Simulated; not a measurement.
# Eu9Gd3, PBE: a self-consistent calculation at fixed positions

Program: an electronic-structure code (development build), plane waves with its own PAW datasets. The cell is a known structure type with other elements put in, at an estimated volume. It was generated, and needn't be a real material.

## Input

Lengths are in Å, energies in eV and positions fractional. Keys for the starting density, mixing and convergence are left out.

```yaml
crystal:
  lattice:
    - [6.497522, 0.0, 0.0]
    - [-3.248761, 5.62702, 0.0]
    - [-3.248761, 1.875673, 10.350261]
  atoms:
    - { symbol: Eu, position: [0.6659, 0.3341, 0.9977] }
    - { symbol: Eu, position: [0.3341, 0.6659, 0.0023] }
    - { symbol: Eu, position: [0.5837, 0.4163, 0.2442] }
    - { symbol: Eu, position: [0.5837, 0.9232, 0.2442] }
    - { symbol: Eu, position: [0.0768, 0.4163, 0.2442] }
    - { symbol: Eu, position: [0.4163, 0.5837, 0.7558] }
    - { symbol: Eu, position: [0.9232, 0.5837, 0.7558] }
    - { symbol: Eu, position: [0.4163, 0.0768, 0.7558] }
    - { symbol: Gd, position: [0.1414, 0.8586, 0.4242] }
    - { symbol: Gd, position: [0.8586, 0.1414, 0.5758] }
    - { symbol: Eu, position: [0.5, 0.5, 0.5] }
    - { symbol: Gd, position: [0.0, 0.0, 0.0] }
kpoints:
  mp_grid: { grid: [3, 3, 2], shift: [0.5, 0.5, 0.0] }
magnetization:
  spin_polarized: false
scf:
  occupations: { method: fermi_dirac, width: 0.0528 }
  lower_state_search: "off"
hamiltonian:
  pseudopotentials: { kind: paw }
  xc: pbe
basis:
  ecutwfc: 420
```

## Result

- Free energy: -106809.6603 eV per cell, -8900.8050 eV per atom (its zero depends on the PAW datasets)
- Energy extrapolated to zero smearing: -106808.3191 eV per cell
- Valence electrons: 207
- k-points at the start of the run: 8
- Spin: not polarised

Electrons near each atom are the smooth valence density's integral over a sphere (radii in Å: Eu 1.40, Gd 1.40). The spheres may overlap, only waves up to 11 Å⁻¹ are summed, and the values aren't ionic charges.

| Atom | Electrons |
|---|---|
| Eu 1 | 14.99 |
| Eu 2 | 14.99 |
| Eu 3 | 14.95 |
| Eu 4 | 14.95 |
| Eu 5 | 14.95 |
| Eu 6 | 14.95 |
| Eu 7 | 14.95 |
| Eu 8 | 14.95 |
| Gd 9 | 15.77 |
| Gd 10 | 15.77 |
| Eu 11 | 14.90 |
| Gd 12 | 15.72 |

Long-wave Fourier components of the smooth valence density, as its integral over the cell times exp(-iG·r), in electrons:

| h k l | d, Å | Re | Im |
|---|---|---|---|
| 0 0 1 | 10.350 | 6.36 | 0.00 |
| 0 1 0 | 5.537 | -18.0 | 0.00 |
| 1 0 0 | 5.537 | -18.0 | 0.00 |
| 1 -1 -1 | 5.537 | -18.0 | 0.00 |
| 0 1 1 | 5.290 | -6.80 | 0.00 |
| 1 0 -1 | 5.290 | -6.80 | 0.00 |
| 1 -1 0 | 5.290 | -6.80 | 0.00 |
| 0 0 2 | 5.175 | -9.28 | 0.00 |
| 0 1 -1 | 4.556 | 1.18 | 0.00 |
| 1 0 1 | 4.556 | 1.18 | 0.00 |
| 1 -1 -2 | 4.556 | 1.18 | 0.00 |
| 0 1 2 | 4.170 | 1.86 | 0.00 |
| 1 0 -2 | 4.170 | 1.86 | 0.00 |
| 1 -1 1 | 4.170 | 1.85 | 0.00 |

This state isn't known to be the ground state.
